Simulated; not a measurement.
# RhTe, a composed functional: a self-consistent calculation at fixed positions

Program: an electronic-structure code (development build), plane waves with its own PAW datasets. The cell is a known structure type with other elements put in, at an estimated volume. It was generated, and needn't be a real material.

## Input

Lengths are in Å, energies in eV and positions fractional. Keys for the starting density, mixing and convergence are left out.

```yaml
crystal:
  lattice:
    - [0.0, 2.95325789, 2.95325789]
    - [2.95325789, 0.0, 2.95325789]
    - [2.95325789, 2.95325789, 0.0]
  atoms:
    - { symbol: Rh, position: [0.0, 0.0, 0.0] }
    - { symbol: Te, position: [0.5, 0.5, 0.5] }
kpoints:
  mp_grid: { grid: [5, 5, 5], shift: [0.0, 0.0, 0.0] }
magnetization:
  spin_polarized: false
scf:
  occupations: { method: fermi_dirac }
  lower_state_search: "off"
hamiltonian:
  pseudopotentials: { kind: paw }
  xc: { exchange: r2scan, correlation: pbesol }
basis:
  ecutwfc: 500
```

## Result

- Free energy: -13427.1338 eV per cell, -6713.5669 eV per atom (its zero depends on the PAW datasets)
- Energy extrapolated to zero smearing: -13427.1129 eV per cell
- Valence electrons: 33
- k-points at the start of the run: 10
- Spin: not polarised

Electrons near each atom are the smooth valence density's integral over a sphere (radii in Å: Rh 1.40, Te 1.40). The spheres may overlap, only waves up to 11 Å⁻¹ are summed, and the values aren't ionic charges.

| Atom | Electrons |
|---|---|
| Rh 1 | 15.89 |
| Te 2 | 13.99 |

Long-wave Fourier components of the smooth valence density, as its integral over the cell times exp(-iG·r), in electrons:

| h k l | d, Å | Re | Im |
|---|---|---|---|
| 0 0 1 | 3.410 | 1.45 | 0.00 |
| 0 1 0 | 3.410 | 1.45 | 0.00 |
| 1 0 0 | 3.410 | 1.45 | 0.00 |
| 1 1 1 | 3.410 | 1.45 | 0.00 |
| 0 1 1 | 2.953 | 19.7 | 0.00 |
| 1 0 1 | 2.953 | 19.7 | 0.00 |
| 1 1 0 | 2.953 | 19.7 | 0.00 |
| 0 1 -1 | 2.088 | 13.5 | 0.00 |
| 1 0 -1 | 2.088 | 13.5 | 0.00 |
| 1 1 2 | 2.088 | 13.5 | 0.00 |
| 1 2 1 | 2.088 | 13.5 | 0.00 |
| 1 -1 0 | 2.088 | 13.5 | 0.00 |
| 2 1 1 | 2.088 | 13.5 | 0.00 |
| 0 1 2 | 1.781 | 0.44 | 0.00 |

This state isn't known to be the ground state.
